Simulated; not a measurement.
# H2S4, a composed functional: a self-consistent calculation at fixed positions

Program: an electronic-structure code (development build), plane waves with its own PAW datasets. The cell is a known structure type with other elements put in, at an estimated volume. It was generated, and needn't be a real material.

## Input

Lengths are in Å, energies in eV and positions fractional. Keys for the starting density, mixing and convergence are left out.

```yaml
crystal:
  lattice:
    - [1.475628, 2.55586, 0.0]
    - [-1.475628, 2.55586, 0.0]
    - [0.0, 0.0, 11.634587]
  atoms:
    - { symbol: H, position: [0.33333, 0.33334, 0.25] }
    - { symbol: H, position: [0.66666, 0.66667, 0.75] }
    - { symbol: S, position: [0.33333, 0.33334, 0.621] }
    - { symbol: S, position: [0.66666, 0.66667, 0.121] }
    - { symbol: S, position: [0.33333, 0.33334, 0.879] }
    - { symbol: S, position: [0.66667, 0.66667, 0.379] }
kpoints:
  mp_grid: { grid: [7, 7, 2], shift: [0.0, 0.0, 0.0] }
magnetization:
  spin_polarized: false
scf:
  occupations: { method: fermi_dirac }
  lower_state_search: "off"
hamiltonian:
  pseudopotentials: { kind: paw }
  xc:
    exchange: { pbe: { weight: 1.0, kappa: 0.599, mu: 0.1484 } }
    correlation: pbesol
basis:
  ecutwfc: 420
```

## Result

- Free energy: -3581.0344 eV per cell, -596.8391 eV per atom (its zero depends on the PAW datasets)
- Energy extrapolated to zero smearing: -3580.9359 eV per cell
- Valence electrons: 26
- k-points at the start of the run: 16
- Spin: not polarised

Electrons near each atom are the smooth valence density's integral over a sphere (radii in Å: H 0.66, S 1.32). The spheres may overlap, only waves up to 11 Å⁻¹ are summed, and the values aren't ionic charges.

| Atom | Electrons |
|---|---|
| H 1 | 0.41 |
| H 2 | 0.41 |
| S 3 | 4.86 |
| S 4 | 4.86 |
| S 5 | 4.86 |
| S 6 | 4.86 |

Long-wave Fourier components of the smooth valence density, as its integral over the cell times exp(-iG·r), in electrons:

| h k l | d, Å | Re | Im |
|---|---|---|---|
| 0 0 2 | 5.817 | -0.69 | 0.00 |
| 0 0 4 | 2.909 | -8.23 | 0.00 |
| 1 0 0 | 2.556 | -3.99 | 0.00 |
| 0 1 0 | 2.556 | -3.99 | 0.00 |
| 1 1 0 | 2.556 | -3.99 | 0.00 |
| 0 1 1 | 2.496 | 3.30 | 0.00 |
| 0 1 -1 | 2.496 | -3.30 | 0.00 |
| 1 0 1 | 2.496 | 3.30 | 0.00 |
| 1 0 -1 | 2.496 | -3.30 | 0.00 |
| 1 1 1 | 2.496 | -3.30 | 0.00 |
| 1 1 -1 | 2.496 | 3.30 | 0.00 |
| 1 0 2 | 2.340 | 0.25 | 0.00 |
| 1 0 -2 | 2.340 | 0.25 | 0.00 |
| 0 1 2 | 2.340 | 0.25 | 0.00 |

This state isn't known to be the ground state.
